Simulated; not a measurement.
# BaF6Cr, r2SCAN: a self-consistent calculation at fixed positions

Program: an electronic-structure code (development build), plane waves with its own PAW datasets. The cell matches entry 1525278 of the Crystallography Open Database, at 0.989 times its volume per atom.

## Input

Lengths are in Å, energies in eV and positions fractional. Keys for the starting density, mixing and convergence are left out.

```yaml
crystal:
  lattice:
    - [3.65051882, 2.10762664, 2.3702468]
    - [-3.65051882, 2.10762664, 2.3702468]
    - [0.0, -4.21525328, 2.3702468]
  atoms:
    - { symbol: Ba, position: [0.5, 0.5, 0.5] }
    - { symbol: F, position: [0.26, 0.897, 0.26] }
    - { symbol: F, position: [0.26, 0.26, 0.897] }
    - { symbol: F, position: [0.897, 0.26, 0.26] }
    - { symbol: F, position: [0.74, 0.103, 0.74] }
    - { symbol: F, position: [0.103, 0.74, 0.74] }
    - { symbol: F, position: [0.74, 0.74, 0.103] }
    - { symbol: Cr, position: [0.0, 0.0, 0.0] }
kpoints:
  mp_grid: { grid: [4, 4, 4], shift: [0.0, 0.0, 0.0] }
magnetization:
  spin_polarized: true
scf:
  occupations: { method: fermi_dirac, width: 0.0124 }
hamiltonian:
  pseudopotentials: { kind: paw }
  xc: r2scan
basis:
  ecutwfc: 500
```

## Result

- Free energy: -14215.2281 eV per cell, -1776.9035 eV per atom (its zero depends on the PAW datasets)
- Energy extrapolated to zero smearing: -14215.2281 eV per cell
- Valence electrons: 66
- k-points at the start of the run: 36 (the crystal's symmetry wasn't imposed)
- Spin: collinear
- Total spin moment of the cell: about 2.0 μB

Electrons near each atom are the smooth valence density's integral over a sphere (radii in Å: Ba 1.40, F 0.96, Cr 1.40). The spheres may overlap, only waves up to 11 Å⁻¹ are summed, and the values aren't ionic charges. The spin moments are the program's own, from other spheres that don't overlap.

| Atom | Electrons | Spin moment, μB |
|---|---|---|
| Ba 1 | 7.30 | 0.00 |
| F 2 | 6.75 | 0.01 |
| F 3 | 6.75 | 0.01 |
| F 4 | 6.76 | 0.02 |
| F 5 | 6.75 | 0.01 |
| F 6 | 6.76 | 0.02 |
| F 7 | 6.75 | 0.01 |
| Cr 8 | 15.29 | 1.61 |

Long-wave Fourier components of the smooth valence density, as its integral over the cell times exp(-iG·r), in electrons:

| h k l | d, Å | Re | Im |
|---|---|---|---|
| 1 0 0 | 4.725 | 13.9 | 0.00 |
| 0 1 0 | 4.725 | 13.8 | 0.00 |
| 0 0 1 | 4.725 | 13.8 | 0.00 |
| 1 -1 0 | 3.651 | 11.1 | 0.00 |
| 0 1 -1 | 3.651 | 11.1 | 0.00 |
| 1 0 -1 | 3.651 | 11.1 | 0.00 |
| 1 0 1 | 3.099 | 14.1 | 0.00 |
| 0 1 1 | 3.099 | 14.1 | 0.00 |
| 1 1 0 | 3.099 | 14.1 | 0.00 |
| 1 -1 1 | 2.889 | 15.1 | 0.00 |
| 1 -1 -1 | 2.889 | 15.1 | 0.00 |
| 1 1 -1 | 2.889 | 15.1 | 0.00 |
| 1 1 1 | 2.370 | -18.8 | 0.00 |
| 2 0 0 | 2.362 | -6.38 | 0.00 |

This state isn't known to be the ground state.
